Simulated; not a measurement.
# CuCl2Ca2O2Zn2Ag2F6, r2SCAN +U: a self-consistent calculation at fixed positions

Program: an electronic-structure code (development build), plane waves with its own PAW datasets. The cell is a stack of two films. It was generated, and needn't be a real material.

## Input

Lengths are in Å, energies in eV and positions fractional. Keys for the starting density, mixing and convergence are left out.

```yaml
crystal:
  lattice:
    - [3.651558, -0.030553, -0.010514]
    - [0.030553, -3.855831, 0.060049]
    - [-0.042639, -0.24352, 15.466547]
  atoms:
    - { symbol: Cu, position: [0.656645, 0.369241, 0.242148], spin: 1.0 }
    - { symbol: Cl, position: [0.668081, 0.349953, 0.41125] }
    - { symbol: Cl, position: [0.636454, 0.350243, 0.05948] }
    - { symbol: Ca, position: [0.139571, 0.856184, 0.137532] }
    - { symbol: Ca, position: [0.156316, 0.867582, 0.338735] }
    - { symbol: O, position: [0.185474, 0.345704, 0.243897] }
    - { symbol: O, position: [0.687374, 0.857306, 0.238393] }
    - { symbol: Zn, position: [0.996145, 0.411799, 0.686687] }
    - { symbol: Zn, position: [0.996884, 0.410433, 0.918271] }
    - { symbol: Ag, position: [0.495857, 0.928532, 0.550144] }
    - { symbol: Ag, position: [0.487705, 0.908331, 0.800517] }
    - { symbol: F, position: [0.495032, 0.409055, 0.678404] }
    - { symbol: F, position: [0.500287, 0.454792, 0.930251] }
    - { symbol: F, position: [0.965199, 0.416275, 0.550217] }
    - { symbol: F, position: [0.010681, 0.393321, 0.805933] }
    - { symbol: F, position: [0.985459, 0.910622, 0.67124] }
    - { symbol: F, position: [0.999692, 0.892328, 0.923599] }
kpoints:
  mp_grid: { grid: [5, 5, 2], shift: [0.5, 0.0, 0.0] }
magnetization:
  spin_polarized: true
scf:
  occupations: { method: fermi_dirac }
hamiltonian:
  pseudopotentials: { kind: paw }
  xc: r2scan
  hubbard:
    projectors: all-electron-ortho-atomic
    sites: [{ species: Cu, l: d, u_eff: 2.49 }]
basis:
  ecutwfc: 500
```

## Result

- Free energy: -40304.8442 eV per cell, -2370.8732 eV per atom (its zero depends on the PAW datasets)
- Energy extrapolated to zero smearing: -40304.8338 eV per cell
- Valence electrons: 169
- k-points at the start of the run: 26
- Spin: collinear
- Total spin moment of the cell: about 0.5 μB

Electrons near each atom are the smooth valence density's integral over a sphere (radii in Å: Cu 1.40, Cl 1.28, Ca 1.40, O 0.95, Zn 1.40, Ag 1.40, F 0.96). The spheres may overlap, only waves up to 11 Å⁻¹ are summed, and the values aren't ionic charges. The spin moments are the program's own, from other spheres that don't overlap.

| Atom | Electrons | Spin moment, μB |
|---|---|---|
| Cu 1 | 19.84 | 0.35 |
| Cl 2 | 6.31 | 0.00 |
| Cl 3 | 6.38 | 0.00 |
| Ca 4 | 8.51 | 0.00 |
| Ca 5 | 8.57 | 0.00 |
| O 6 | 5.84 | 0.05 |
| O 7 | 5.77 | 0.06 |
| Zn 8 | 12.71 | 0.00 |
| Zn 9 | 12.93 | 0.00 |
| Ag 10 | 17.76 | 0.00 |
| Ag 11 | 17.83 | 0.00 |
| F 12 | 6.84 | 0.00 |
| F 13 | 6.87 | 0.00 |
| F 14 | 6.71 | 0.00 |
| F 15 | 6.87 | 0.00 |
| F 16 | 6.78 | 0.00 |
| F 17 | 6.79 | 0.00 |

Eigenvalues of the Hubbard occupation matrices (spin up; spin down):

- Cu 1 3d: 0.90 0.98 0.99 1.00 1.00; 0.57 0.97 0.99 1.00 1.00

Long-wave Fourier components of the smooth valence density, as its integral over the cell times exp(-iG·r), in electrons:

| h k l | d, Å | Re | Im |
|---|---|---|---|
| 0 0 1 | 15.461 | -1.02 | 15.0 |
| 0 0 2 | 7.730 | -28.8 | -0.74 |
| 0 0 3 | 5.154 | -7.36 | 35.7 |
| 0 0 4 | 3.865 | 12.7 | 2.36 |
| 0 1 0 | 3.854 | -8.91 | -9.64 |
| 0 1 1 | 3.767 | -16.6 | 1.42 |
| 0 1 -1 | 3.712 | -4.57 | -6.43 |
| 1 0 0 | 3.651 | -4.23 | 10.1 |
| 1 0 -1 | 3.558 | 0.60 | -8.26 |
| 1 0 1 | 3.549 | 17.4 | 6.06 |
| 0 1 2 | 3.493 | 4.98 | 3.80 |
| 0 1 -2 | 3.407 | 6.34 | 7.97 |
| 1 0 -2 | 3.309 | -0.25 | -5.81 |
| 1 0 2 | 3.294 | 4.05 | -2.42 |

This state isn't known to be the ground state.
